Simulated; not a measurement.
# Si4Ce2Te4, PBE: a self-consistent calculation at fixed positions

Program: an electronic-structure code (development build), plane waves with its own PAW datasets. The cell is a known structure type with other elements put in, at an estimated volume. It was generated, and needn't be a real material.

## Input

Lengths are in Å, energies in eV and positions fractional. Keys for the starting density, mixing and convergence are left out.

```yaml
crystal:
  lattice:
    - [4.61221776, 4.61221776, 0.0]
    - [6.91832613, 2.30610838, -5.77748926]
    - [2.30610838, 6.91832613, -5.77748926]
  atoms:
    - { symbol: Si, position: [0.256, 0.122, 0.122] }
    - { symbol: Si, position: [0.756, 0.622, 0.622] }
    - { symbol: Si, position: [0.244, 0.378, 0.378] }
    - { symbol: Si, position: [0.744, 0.878, 0.878] }
    - { symbol: Ce, position: [0.0, 0.0, 0.0], spin: 1.0 }
    - { symbol: Ce, position: [0.5, 0.5, 0.5], spin: 1.0 }
    - { symbol: Te, position: [0.25, 0.0, 0.5] }
    - { symbol: Te, position: [0.75, 0.5, 0.0] }
    - { symbol: Te, position: [0.25, 0.5, 0.0] }
    - { symbol: Te, position: [0.75, 0.0, 0.5] }
kpoints:
  mp_grid: { grid: [4, 3, 3], shift: [0.5, 0.5, 0.5] }
magnetization:
  spin_polarized: true
scf:
  occupations: { method: fermi_dirac, width: 0.1449 }
  lower_state_search: "off"
hamiltonian:
  pseudopotentials: { kind: paw }
  xc: pbe
basis:
  ecutwfc: 420
```

## Result

- Free energy: -43611.5986 eV per cell, -4361.1599 eV per atom (its zero depends on the PAW datasets)
- Energy extrapolated to zero smearing: -43610.9693 eV per cell
- Valence electrons: 104
- k-points at the start of the run: 12
- Spin: collinear
- Total spin moment of the cell: about 2.2 μB

Electrons near each atom are the smooth valence density's integral over a sphere (radii in Å: Si 1.40, Ce 1.40, Te 1.40). The spheres may overlap, only waves up to 11 Å⁻¹ are summed, and the values aren't ionic charges. The spin moments are the program's own, from other spheres that don't overlap.

| Atom | Electrons | Spin moment, μB |
|---|---|---|
| Si 1 | 3.20 | 0.00 |
| Si 2 | 3.20 | 0.00 |
| Si 3 | 3.20 | 0.00 |
| Si 4 | 3.20 | 0.00 |
| Ce 5 | 9.23 | 1.00 |
| Ce 6 | 9.23 | 1.00 |
| Te 7 | 14.19 | -0.01 |
| Te 8 | 14.19 | -0.01 |
| Te 9 | 14.19 | -0.01 |
| Te 10 | 14.19 | -0.01 |

Long-wave Fourier components of the smooth valence density, as its integral over the cell times exp(-iG·r), in electrons:

| h k l | d, Å | Re | Im |
|---|---|---|---|
| 0 1 1 | 5.777 | -35.8 | 0.00 |
| 1 0 1 | 4.284 | 8.06 | 0.00 |
| 1 1 0 | 4.284 | 8.06 | 0.00 |
| 1 1 2 | 4.284 | 8.06 | 0.00 |
| 1 2 1 | 4.284 | 8.06 | 0.00 |
| 2 2 2 | 3.261 | -24.5 | 0.00 |
| 0 1 -1 | 3.261 | -24.5 | 0.00 |
| 1 0 -1 | 2.956 | 11.5 | 0.00 |
| 1 3 2 | 2.956 | 11.5 | 0.00 |
| 1 -1 0 | 2.956 | 11.5 | 0.00 |
| 1 2 3 | 2.956 | 11.5 | 0.00 |
| 0 2 2 | 2.889 | 41.2 | 0.00 |
| 2 1 1 | 2.840 | 44.1 | 0.00 |
| 2 3 3 | 2.840 | 44.1 | 0.00 |

This state isn't known to be the ground state. An open f shell has many self-consistent states, and a run often ends in a higher one.
